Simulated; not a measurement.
# Pt8Y4, PBE: a self-consistent calculation at fixed positions

Program: an electronic-structure code (development build), plane waves with its own PAW datasets. The cell is disordered. It was generated, and needn't be a real material.

## Input

Lengths are in Å, energies in eV and positions fractional. Keys for the starting density, mixing and convergence are left out.

```yaml
crystal:
  lattice:
    - [7.200349, 0.138742, -0.936621]
    - [-0.671077, 5.772991, 0.137319]
    - [1.117406, -0.371404, 5.821703]
  atoms:
    - { symbol: Pt, position: [0.00534, 0.659081, 0.28176] }
    - { symbol: Pt, position: [0.973254, 0.273176, 0.755289] }
    - { symbol: Pt, position: [0.312724, 0.991085, 0.547231] }
    - { symbol: Pt, position: [0.755266, 0.400655, 0.080763] }
    - { symbol: Pt, position: [0.692141, 0.967876, 0.988514] }
    - { symbol: Pt, position: [0.31451, 0.323052, 0.840083] }
    - { symbol: Pt, position: [0.746682, 0.440398, 0.513404] }
    - { symbol: Pt, position: [0.443721, 0.188624, 0.195044] }
    - { symbol: "Y", position: [0.018434, 0.766873, 0.816874] }
    - { symbol: "Y", position: [0.69886, 0.923229, 0.506179] }
    - { symbol: "Y", position: [0.048514, 0.167048, 0.236906] }
    - { symbol: "Y", position: [0.397305, 0.670239, 0.185611] }
kpoints:
  mp_grid: { grid: [3, 3, 3], shift: [0.5, 0.5, 0.5] }
magnetization:
  spin_polarized: false
scf:
  occupations: { method: fermi_dirac }
  lower_state_search: "off"
hamiltonian:
  pseudopotentials: { kind: paw }
  xc: pbe
basis:
  ecutwfc: 420
```

## Result

- Free energy: -115584.9942 eV per cell, -9632.0828 eV per atom (its zero depends on the PAW datasets)
- Energy extrapolated to zero smearing: -115584.8685 eV per cell
- Valence electrons: 188
- k-points at the start of the run: 14
- Spin: not polarised

Electrons near each atom are the smooth valence density's integral over a sphere (radii in Å: Pt 1.40, Y 1.40). The spheres may overlap, only waves up to 11 Å⁻¹ are summed, and the values aren't ionic charges.

| Atom | Electrons |
|---|---|
| Pt 1 | 17.17 |
| Pt 2 | 17.20 |
| Pt 3 | 17.11 |
| Pt 4 | 17.26 |
| Pt 5 | 17.15 |
| Pt 6 | 17.04 |
| Pt 7 | 17.10 |
| Pt 8 | 17.28 |
| Y 9 | 8.96 |
| Y 10 | 8.98 |
| Y 11 | 8.98 |
| Y 12 | 8.99 |

Long-wave Fourier components of the smooth valence density, as its integral over the cell times exp(-iG·r), in electrons:

| h k l | d, Å | Re | Im |
|---|---|---|---|
| 1 0 0 | 7.217 | 6.57 | 13.7 |
| 0 0 1 | 5.920 | 8.88 | -10.2 |
| 0 1 0 | 5.776 | 0.64 | -28.8 |
| 1 -1 0 | 4.735 | -15.5 | -22.9 |
| 1 0 1 | 4.702 | 0.84 | 17.2 |
| 1 0 -1 | 4.462 | -11.5 | -4.50 |
| 1 1 0 | 4.314 | -19.7 | -4.83 |
| 0 1 -1 | 4.253 | -16.4 | -17.3 |
| 0 1 1 | 4.025 | 8.48 | -6.86 |
| 1 -1 1 | 3.852 | -12.9 | 32.0 |
| 2 0 0 | 3.608 | -10.1 | 18.8 |
| 1 -1 -1 | 3.561 | 28.2 | 6.92 |
| 1 1 -1 | 3.502 | -8.16 | 28.8 |
| 1 1 1 | 3.471 | 7.87 | 23.7 |

This state isn't known to be the ground state.
